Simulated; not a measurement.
# Mn2O2N, LDA +U: a self-consistent calculation at fixed positions

Program: an electronic-structure code (development build), plane waves with its own PAW datasets. The cell is a crystal's, with a point defect. It was generated, and needn't be a real material.

## Input

Lengths are in Å, energies in eV and positions fractional. Keys for the starting density, mixing and convergence are left out.

```yaml
crystal:
  lattice:
    - [-2.765869, 4.973828, 2.598177]
    - [2.44505, -0.07538, 2.428118]
    - [2.358489, 2.277634, 0.01118]
  atoms:
    - { symbol: Mn, position: [0.002322, 0.993629, 0.017197], spin: 4.5, spin_axis: [0.4088, 0.89605, 0.17316] }
    - { symbol: Mn, position: [0.529059, 0.533038, 0.99633], spin: 4.5, spin_axis: [-0.93371, -0.29505, 0.20279] }
    - { symbol: O, position: [0.248211, 0.731982, 0.55431] }
    - { symbol: O, position: [0.769559, 0.254701, 0.47401] }
    - { symbol: "N", position: [0.321886, 0.174324, 0.721567] }
kpoints:
  mp_grid: { grid: [3, 6, 7], shift: [0.0, 0.0, 0.5] }
magnetization:
  noncollinear: true
  spin_orbit: false
scf:
  occupations: { method: gaussian, width: 0.0504 }
hamiltonian:
  pseudopotentials: { kind: paw }
  xc: lda
  hubbard:
    projectors: all-electron-ortho-atomic
    sites: [{ species: Mn, l: d, u: 3.8, j: 0.95 }]
basis:
  ecutwfc: 420
```

## Result

- Free energy: -9158.5826 eV per cell, -1831.7165 eV per atom (its zero depends on the PAW datasets)
- Energy extrapolated to zero smearing: -9158.5814 eV per cell
- Valence electrons: 47
- k-points at the start of the run: 126
- Spin: spinor wavefunctions
- Total spin moment of the cell: about (-4.0, 4.4, 2.8) μB

Electrons near each atom are the smooth valence density's integral over a sphere (radii in Å: Mn 1.40, O 0.95, N 1.02). The spheres may overlap, only waves up to 11 Å⁻¹ are summed, and the values aren't ionic charges. The spin moments are the program's own, under a smooth weight round each atom that overlaps its neighbours', so an atom can show some of a neighbour's spin and they needn't add up to the total.

| Atom | Electrons | Spin moment (x, y, z), μB |
|---|---|---|
| Mn 1 | 14.11 | 0.27, 3.84, 1.23 |
| Mn 2 | 13.95 | -3.90, 0.16, 1.32 |
| O 3 | 5.44 | -0.04, 0.04, 0.03 |
| O 4 | 5.51 | -0.14, 0.17, 0.10 |
| N 5 | 4.68 | -0.05, 0.07, 0.04 |

Eigenvalues of the Hubbard occupation matrices (spin and orbital together):

- Mn 1 3d: 0.03 0.04 0.08 0.09 0.17 0.91 0.98 0.99 0.99 1.00
- Mn 2 3d: 0.03 0.06 0.06 0.07 0.13 0.94 0.98 0.99 0.99 1.00

Long-wave Fourier components of the smooth valence density, as its integral over the cell times exp(-iG·r), in electrons:

| h k l | d, Å | Re | Im |
|---|---|---|---|
| 1 0 0 | 5.975 | -1.00 | -1.81 |
| 2 0 0 | 2.988 | 9.15 | -0.41 |
| 0 1 0 | 2.938 | 1.12 | -0.63 |
| 0 1 1 | 2.880 | 1.19 | 3.34 |
| 1 -1 0 | 2.854 | 13.4 | -2.11 |
| 1 0 1 | 2.805 | 4.56 | -0.84 |
| 1 1 1 | 2.738 | 11.2 | -6.53 |
| 0 0 1 | 2.719 | 10.9 | 2.81 |
| 1 -1 -1 | 2.472 | 23.0 | -0.80 |
| 1 1 0 | 2.463 | 22.2 | -3.38 |
| 2 0 1 | 2.391 | 22.5 | -7.53 |
| 2 -1 0 | 2.320 | -2.91 | 0.31 |
| 1 0 -1 | 2.239 | -3.82 | 3.67 |
| 2 1 1 | 2.224 | -0.80 | 4.04 |

This state isn't known to be the ground state.
